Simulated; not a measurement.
# Cs5, r2SCAN: a self-consistent calculation at fixed positions

Program: an electronic-structure code (development build), plane waves with its own PAW datasets. The system is an isolated atom, molecule or cluster in a periodic box.

## Input

Lengths are in Å, energies in eV and positions fractional. Keys for the starting density, mixing and convergence are left out.

```yaml
crystal:
  lattice:
    - [12.599239, 0.0, 0.0]
    - [0.0, 15.191201, 0.0]
    - [0.0, 0.0, 13.255638]
  atoms:
    - { symbol: Cs, position: [0.497502652, 0.607577314, 0.534566368] }
    - { symbol: Cs, position: [0.676547244, 0.397933918, 0.489431362] }
    - { symbol: Cs, position: [0.323452756, 0.514369648, 0.307435867] }
    - { symbol: Cs, position: [0.672775452, 0.731735594, 0.330582026] }
    - { symbol: Cs, position: [0.509592259, 0.268264406, 0.692564133] }
kpoints:
  mp_grid: { grid: [1, 1, 1], shift: [0.0, 0.0, 0.0] }
magnetization:
  spin_polarized: false
scf:
  occupations: { method: fermi_dirac, width: 0.022 }
  lower_state_search: "off"
hamiltonian:
  pseudopotentials: { kind: paw }
  xc: r2scan
basis:
  ecutwfc: 500
```

## Result

- Free energy: -28426.3953 eV per cell, -5685.2791 eV per atom (its zero depends on the PAW datasets)
- Energy extrapolated to zero smearing: -28426.3775 eV per cell
- Valence electrons: 45
- k-points at the start of the run: 1
- Spin: not polarised

Electrons near each atom are the smooth valence density's integral over a sphere (radii in Å: Cs 1.40). The spheres may overlap, only waves up to 11 Å⁻¹ are summed, and the values aren't ionic charges.

| Atom | Electrons |
|---|---|
| Cs 1 | 6.67 |
| Cs 2 | 6.66 |
| Cs 3 | 6.66 |
| Cs 4 | 6.66 |
| Cs 5 | 6.65 |

Long-wave Fourier components of the smooth valence density, as its integral over the cell times exp(-iG·r), in electrons:

| h k l | d, Å | Re | Im |
|---|---|---|---|
| 0 1 0 | 15.191 | -23.9 | 0.97 |
| 0 0 1 | 13.256 | -26.6 | -6.02 |
| 1 0 0 | 12.599 | -27.8 | 7.71 |
| 0 1 1 | 9.988 | 29.7 | 5.00 |
| 0 1 -1 | 9.988 | 2.27 | -7.61 |
| 1 1 0 | 9.698 | 12.5 | 1.46 |
| 1 -1 0 | 9.698 | 15.3 | -0.60 |
| 1 0 1 | 9.132 | 16.3 | -9.73 |
| 1 0 -1 | 9.132 | 17.2 | -5.64 |
| 1 1 1 | 7.827 | -15.2 | 8.36 |
| 1 1 -1 | 7.827 | -6.95 | 1.16 |
| 1 -1 1 | 7.827 | 5.15 | -5.14 |
| 1 -1 -1 | 7.827 | -22.7 | 8.37 |
| 0 2 0 | 7.596 | -3.32 | -1.51 |

This state isn't known to be the ground state.
